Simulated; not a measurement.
# P8Ga4, r2SCAN: a self-consistent calculation at fixed positions

Program: an electronic-structure code (development build), plane waves with its own PAW datasets. The cell is disordered. It was generated, and needn't be a real material.

## Input

Lengths are in Å, energies in eV and positions fractional. Keys for the starting density, mixing and convergence are left out.

```yaml
crystal:
  lattice:
    - [5.774812, 0.569358, -0.239137]
    - [1.302319, 6.936547, -0.605521]
    - [0.460679, -0.20521, 5.823604]
  atoms:
    - { symbol: P, position: [0.397304, 0.569929, 0.777584] }
    - { symbol: P, position: [0.68479, 0.213316, 0.890339] }
    - { symbol: P, position: [0.621562, 0.542443, 0.163858] }
    - { symbol: P, position: [0.957082, 0.575394, 0.875509] }
    - { symbol: P, position: [0.777763, 0.366987, 0.526619] }
    - { symbol: P, position: [0.513439, 0.179477, 0.295908] }
    - { symbol: P, position: [0.800963, 0.933622, 0.538619] }
    - { symbol: P, position: [0.073232, 0.913443, 0.892208] }
    - { symbol: Ga, position: [0.063723, 0.26673, 0.139153] }
    - { symbol: Ga, position: [0.281044, 0.836745, 0.417943] }
    - { symbol: Ga, position: [0.223413, 0.208968, 0.675308] }
    - { symbol: Ga, position: [0.547677, 0.883177, 0.948985] }
kpoints:
  mp_grid: { grid: [3, 3, 3], shift: [0.0, 0.0, 0.0] }
magnetization:
  spin_polarized: false
scf:
  occupations: { method: gaussian, width: 0.0655 }
  lower_state_search: "off"
hamiltonian:
  pseudopotentials: { kind: paw }
  xc: r2scan
basis:
  ecutwfc: 500
```

## Result

- Free energy: -21227.5316 eV per cell, -1768.9610 eV per atom (its zero depends on the PAW datasets)
- Energy extrapolated to zero smearing: -21227.5243 eV per cell
- Valence electrons: 92
- k-points at the start of the run: 14
- Spin: not polarised

Electrons near each atom are the smooth valence density's integral over a sphere (radii in Å: P 1.39, Ga 1.40). The spheres may overlap, only waves up to 11 Å⁻¹ are summed, and the values aren't ionic charges.

| Atom | Electrons |
|---|---|
| P 1 | 4.31 |
| P 2 | 4.39 |
| P 3 | 4.31 |
| P 4 | 4.27 |
| P 5 | 4.31 |
| P 6 | 4.31 |
| P 7 | 4.15 |
| P 8 | 4.33 |
| Ga 9 | 11.86 |
| Ga 10 | 11.71 |
| Ga 11 | 11.84 |
| Ga 12 | 11.87 |

Long-wave Fourier components of the smooth valence density, as its integral over the cell times exp(-iG·r), in electrons:

| h k l | d, Å | Re | Im |
|---|---|---|---|
| 0 1 0 | 6.747 | 12.7 | -7.39 |
| 0 0 1 | 5.800 | 5.74 | 5.21 |
| 1 0 0 | 5.559 | -2.77 | -13.1 |
| 1 1 0 | 5.064 | -8.92 | -21.8 |
| 0 1 -1 | 4.684 | -1.74 | -2.94 |
| 0 1 1 | 4.159 | -1.37 | 1.07 |
| 1 0 1 | 4.154 | -0.08 | 8.09 |
| 1 0 -1 | 3.886 | -2.33 | 13.4 |
| 1 1 -1 | 3.871 | -5.37 | 5.03 |
| 1 -1 0 | 3.789 | -2.87 | 8.96 |
| 1 1 1 | 3.761 | -19.1 | -9.83 |
| 0 2 0 | 3.373 | -17.8 | 13.8 |
| 1 -1 1 | 3.349 | 1.87 | 22.1 |
| 1 2 0 | 3.342 | -7.69 | 11.4 |

This state isn't known to be the ground state.
